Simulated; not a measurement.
# CdGe, r2SCAN: a self-consistent calculation at fixed positions

Program: an electronic-structure code (development build), plane waves with its own PAW datasets. The cell is a known structure type with other elements put in, at an estimated volume, with no exact symmetry. It was generated, and needn't be a real material.

## Input

Lengths are in Å, energies in eV and positions fractional. Keys for the starting density, mixing and convergence are left out.

```yaml
crystal:
  lattice:
    - [-0.06144988, 2.78158145, 2.81590385]
    - [2.81347432, -0.07310626, 2.82755924]
    - [2.78372698, 2.76349149, -0.04335991]
  atoms:
    - { symbol: Cd, position: [0.044448, 0.996548, 0.001616] }
    - { symbol: Ge, position: [0.236045, 0.300097, 0.249282] }
kpoints:
  mp_grid: { grid: [6, 5, 6], shift: [0.5, 0.0, 0.5] }
magnetization:
  spin_polarized: false
scf:
  occupations: { method: fermi_dirac }
  lower_state_search: "off"
hamiltonian:
  pseudopotentials: { kind: paw }
  xc: r2scan
basis:
  ecutwfc: 500
```

## Result

- Free energy: -12569.2739 eV per cell, -6284.6370 eV per atom (its zero depends on the PAW datasets)
- Energy extrapolated to zero smearing: -12569.2576 eV per cell
- Valence electrons: 34
- k-points at the start of the run: 90
- Spin: not polarised

Electrons near each atom are the smooth valence density's integral over a sphere (radii in Å: Cd 1.40, Ge 1.40). The spheres may overlap, only waves up to 11 Å⁻¹ are summed, and the values aren't ionic charges.

| Atom | Electrons |
|---|---|
| Cd 1 | 19.13 |
| Ge 2 | 13.15 |

Long-wave Fourier components of the smooth valence density, as its integral over the cell times exp(-iG·r), in electrons:

| h k l | d, Å | Re | Im |
|---|---|---|---|
| 0 1 0 | 3.309 | 11.1 | -9.34 |
| 1 0 0 | 3.290 | 14.6 | -14.1 |
| 0 0 1 | 3.262 | 14.2 | -10.3 |
| 1 1 1 | 3.196 | 15.7 | 6.04 |
| 1 1 0 | 2.843 | 3.39 | -1.19 |
| 0 1 1 | 2.828 | 4.00 | 3.00 |
| 1 0 1 | 2.808 | 3.04 | -4.52 |
| 1 -1 0 | 2.026 | 15.7 | 0.11 |
| 0 1 -1 | 2.018 | 16.2 | -2.00 |
| 1 0 -1 | 2.017 | 16.3 | -1.86 |
| 1 2 1 | 1.993 | 15.1 | -5.93 |
| 2 1 1 | 1.978 | 14.9 | -5.70 |
| 1 1 2 | 1.961 | 15.6 | -4.02 |
| 1 -1 -1 | 1.723 | 4.62 | 3.75 |

This state isn't known to be the ground state.
